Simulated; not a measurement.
# Zn2Ge2Li4, r2SCAN with spin-orbit coupling: a self-consistent calculation at fixed positions

Program: an electronic-structure code (development build), plane waves with its own PAW datasets. The cell is strained, with displaced atoms. It was generated, and needn't be a real material.

## Input

Lengths are in Å, energies in eV and positions fractional. Keys for the starting density, mixing and convergence are left out.

```yaml
crystal:
  lattice:
    - [-2.891128, -0.044024, 2.96767]
    - [3.092628, -0.013909, 3.169171]
    - [0.030114, 6.423913, -0.057933]
  atoms:
    - { symbol: Zn, position: [0.038593, 0.547847, 0.739871] }
    - { symbol: Zn, position: [0.548804, 0.963967, 0.241127] }
    - { symbol: Ge, position: [0.99493, 0.94485, 0.518385] }
    - { symbol: Ge, position: [0.445541, 0.529934, 0.039147] }
    - { symbol: Li, position: [0.059721, 0.020579, 0.028607] }
    - { symbol: Li, position: [0.513475, 0.485027, 0.51224] }
    - { symbol: Li, position: [0.00401, 0.533457, 0.233636] }
    - { symbol: Li, position: [0.493036, 0.026664, 0.749058] }
kpoints:
  mp_grid: { grid: [4, 4, 3], shift: [0.5, 0.0, 0.5] }
magnetization:
  noncollinear: true
  spin_orbit: true
scf:
  occupations: { method: gaussian, width: 0.1919 }
hamiltonian:
  pseudopotentials: { kind: paw_fr }
  xc: r2scan
basis:
  ecutwfc: 500
```

## Result

- Free energy: -16069.1532 eV per cell, -2008.6442 eV per atom (its zero depends on the PAW datasets)
- Energy extrapolated to zero smearing: -16069.1508 eV per cell
- Valence electrons: 64
- k-points at the start of the run: 24
- Spin: spinor wavefunctions, with every site's spin moment under 0.01 μB

Electrons near each atom are the smooth valence density's integral over a sphere (radii in Å: Zn 1.40, Ge 1.40, Li 1.40). The spheres may overlap, only waves up to 11 Å⁻¹ are summed, and the values aren't ionic charges.

| Atom | Electrons |
|---|---|
| Zn 1 | 11.40 |
| Zn 2 | 11.39 |
| Ge 3 | 13.12 |
| Ge 4 | 13.13 |
| Li 5 | 2.81 |
| Li 6 | 2.76 |
| Li 7 | 3.10 |
| Li 8 | 2.82 |

Long-wave Fourier components of the smooth valence density, as the integral over the cell of the density times exp(-iG·r), in electrons:

| h k l | d, Å | Re | Im |
|---|---|---|---|
| 0 0 1 | 6.423 | -0.17 | -1.90 |
| 0 1 0 | 4.427 | -0.31 | 11.0 |
| 1 0 0 | 4.141 | 0.69 | -3.64 |
| 0 1 -1 | 3.655 | -15.8 | 8.90 |
| 0 1 1 | 3.635 | -15.4 | -12.4 |
| 1 0 -1 | 3.513 | -21.1 | -21.1 |
| 1 0 1 | 3.449 | -13.2 | 12.2 |
| 0 0 2 | 3.211 | 1.27 | -10.7 |
| 1 1 0 | 3.063 | 2.84 | 10.0 |
| 1 -1 0 | 2.987 | 1.85 | 4.19 |
| 1 1 -1 | 2.785 | 3.41 | -2.79 |
| 1 1 1 | 2.744 | -3.55 | -3.28 |
| 1 -1 -1 | 2.719 | -7.03 | 9.56 |
| 1 -1 1 | 2.697 | 4.83 | 5.20 |

This state isn't known to be the ground state.
